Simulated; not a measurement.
# Rb2EuCrF6, PBE: a self-consistent calculation at fixed positions

Program: an electronic-structure code (development build), plane waves with its own PAW datasets. The cell is a known structure type with other elements put in, at an estimated volume. It was generated, and needn't be a real material.

## Input

Lengths are in Å, energies in eV and positions fractional. Keys for the starting density, mixing and convergence are left out.

```yaml
crystal:
  lattice:
    - [0.0, 4.352316, 4.352316]
    - [4.352316, 0.0, 4.352316]
    - [4.352316, 4.352316, 0.0]
  atoms:
    - { symbol: Rb, position: [0.25, 0.25, 0.25] }
    - { symbol: Rb, position: [0.75, 0.75, 0.75] }
    - { symbol: Eu, position: [0.5, 0.5, 0.5] }
    - { symbol: Cr, position: [0.0, 0.0, 0.0] }
    - { symbol: F, position: [0.77, 0.23, 0.23] }
    - { symbol: F, position: [0.23, 0.77, 0.23] }
    - { symbol: F, position: [0.23, 0.77, 0.77] }
    - { symbol: F, position: [0.77, 0.23, 0.77] }
    - { symbol: F, position: [0.23, 0.23, 0.77] }
    - { symbol: F, position: [0.77, 0.77, 0.23] }
kpoints:
  mp_grid: { grid: [4, 4, 4], shift: [0.0, 0.0, 0.0] }
magnetization:
  spin_polarized: false
scf:
  occupations: { method: fermi_dirac }
  lower_state_search: "off"
hamiltonian:
  pseudopotentials: { kind: paw }
  xc: pbe
basis:
  ecutwfc: 420
```

## Result

- Free energy: -23532.1652 eV per cell, -2353.2165 eV per atom (its zero depends on the PAW datasets)
- Energy extrapolated to zero smearing: -23531.5827 eV per cell
- Valence electrons: 91
- k-points at the start of the run: 8
- Spin: not polarised

Electrons near each atom are the smooth valence density's integral over a sphere (radii in Å: Rb 1.40, Eu 1.40, Cr 1.40, F 0.96). The spheres may overlap, only waves up to 11 Å⁻¹ are summed, and the values aren't ionic charges.

| Atom | Electrons |
|---|---|
| Rb 1 | 7.46 |
| Rb 2 | 7.46 |
| Eu 3 | 14.92 |
| Cr 4 | 13.88 |
| F 5 | 6.72 |
| F 6 | 6.72 |
| F 7 | 6.72 |
| F 8 | 6.72 |
| F 9 | 6.72 |
| F 10 | 6.72 |

Long-wave Fourier components of the smooth valence density, as its integral over the cell times exp(-iG·r), in electrons:

| h k l | d, Å | Re | Im |
|---|---|---|---|
| 0 0 1 | 5.026 | 3.36 | 0.00 |
| 0 1 0 | 5.026 | 3.36 | 0.00 |
| 1 0 0 | 5.026 | 3.36 | 0.00 |
| 1 1 1 | 5.026 | 3.36 | 0.00 |
| 0 1 1 | 4.352 | 25.0 | 0.00 |
| 1 0 1 | 4.352 | 25.0 | 0.00 |
| 1 1 0 | 4.352 | 25.0 | 0.00 |
| 0 1 -1 | 3.078 | 17.7 | 0.00 |
| 1 0 -1 | 3.078 | 17.7 | 0.00 |
| 1 1 2 | 3.078 | 17.7 | 0.00 |
| 1 2 1 | 3.078 | 17.7 | 0.00 |
| 1 -1 0 | 3.078 | 17.7 | 0.00 |
| 2 1 1 | 3.078 | 17.7 | 0.00 |
| 0 1 2 | 2.624 | -1.25 | 0.00 |

This state isn't known to be the ground state.
